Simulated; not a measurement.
# O3ClKYRh3Si, r2SCAN: a self-consistent calculation at fixed positions

Program: an electronic-structure code (development build), plane waves with its own PAW datasets. The cell is a stack of two films. It was generated, and needn't be a real material.

## Input

Lengths are in Å, energies in eV and positions fractional. Keys for the starting density, mixing and convergence are left out.

```yaml
crystal:
  lattice:
    - [4.341963, -0.069873, 0.102746]
    - [0.250253, -4.396184, 0.00113]
    - [0.215219, 0.00659, 8.974052]
  atoms:
    - { symbol: O, position: [0.967884, 0.865243, 0.389598] }
    - { symbol: O, position: [0.900635, 0.326432, 0.154437] }
    - { symbol: O, position: [0.336739, 0.849664, 0.151326] }
    - { symbol: Cl, position: [0.783908, 0.689909, 0.093506] }
    - { symbol: K, position: [0.278224, 0.233811, 0.315084] }
    - { symbol: "Y", position: [0.680175, 0.310833, 0.876369] }
    - { symbol: Rh, position: [0.172176, 0.783266, 0.864722] }
    - { symbol: Rh, position: [0.159905, 0.305914, 0.62288] }
    - { symbol: Rh, position: [0.665572, 0.794059, 0.613287] }
    - { symbol: Si, position: [0.204174, 0.819201, 0.579544] }
kpoints:
  mp_grid: { grid: [4, 4, 2], shift: [0.5, 0.0, 0.5] }
magnetization:
  spin_polarized: false
scf:
  occupations: { method: fermi_dirac }
  lower_state_search: "off"
hamiltonian:
  pseudopotentials: { kind: paw }
  xc: r2scan
basis:
  ecutwfc: 500
```

## Result

- Free energy: -28070.0433 eV per cell, -2807.0043 eV per atom (its zero depends on the PAW datasets)
- Energy extrapolated to zero smearing: -28069.9511 eV per cell
- Valence electrons: 100
- k-points at the start of the run: 16
- Spin: not polarised

Electrons near each atom are the smooth valence density's integral over a sphere (radii in Å: O 0.95, Cl 1.28, K 1.40, Y 1.40, Rh 1.40, Si 1.40). The spheres may overlap, only waves up to 11 Å⁻¹ are summed, and the values aren't ionic charges.

| Atom | Electrons |
|---|---|
| O 1 | 5.48 |
| O 2 | 5.56 |
| O 3 | 5.41 |
| Cl 4 | 6.39 |
| K 5 | 8.14 |
| Y 6 | 8.73 |
| Rh 7 | 16.09 |
| Rh 8 | 16.41 |
| Rh 9 | 16.42 |
| Si 10 | 4.73 |

Long-wave Fourier components of the smooth valence density, as its integral over the cell times exp(-iG·r), in electrons:

| h k l | d, Å | Re | Im |
|---|---|---|---|
| 0 0 1 | 8.966 | -4.94 | 17.8 |
| 0 0 2 | 4.483 | -3.77 | -12.4 |
| 0 1 0 | 4.392 | 3.05 | 10.2 |
| 1 0 0 | 4.327 | 10.8 | -9.37 |
| 1 0 1 | 3.972 | 1.59 | 1.65 |
| 0 1 -1 | 3.948 | 2.81 | 7.14 |
| 0 1 1 | 3.940 | -10.9 | 2.05 |
| 1 0 -1 | 3.826 | -2.02 | 2.64 |
| 1 1 0 | 3.201 | -8.51 | -7.04 |
| 1 0 2 | 3.190 | 8.70 | 11.6 |
| 0 1 -2 | 3.141 | 1.38 | 1.57 |
| 0 1 2 | 3.133 | -1.77 | 10.6 |
| 1 1 1 | 3.047 | 20.9 | -1.50 |
| 1 0 -2 | 3.042 | -8.55 | 3.03 |

This state isn't known to be the ground state.
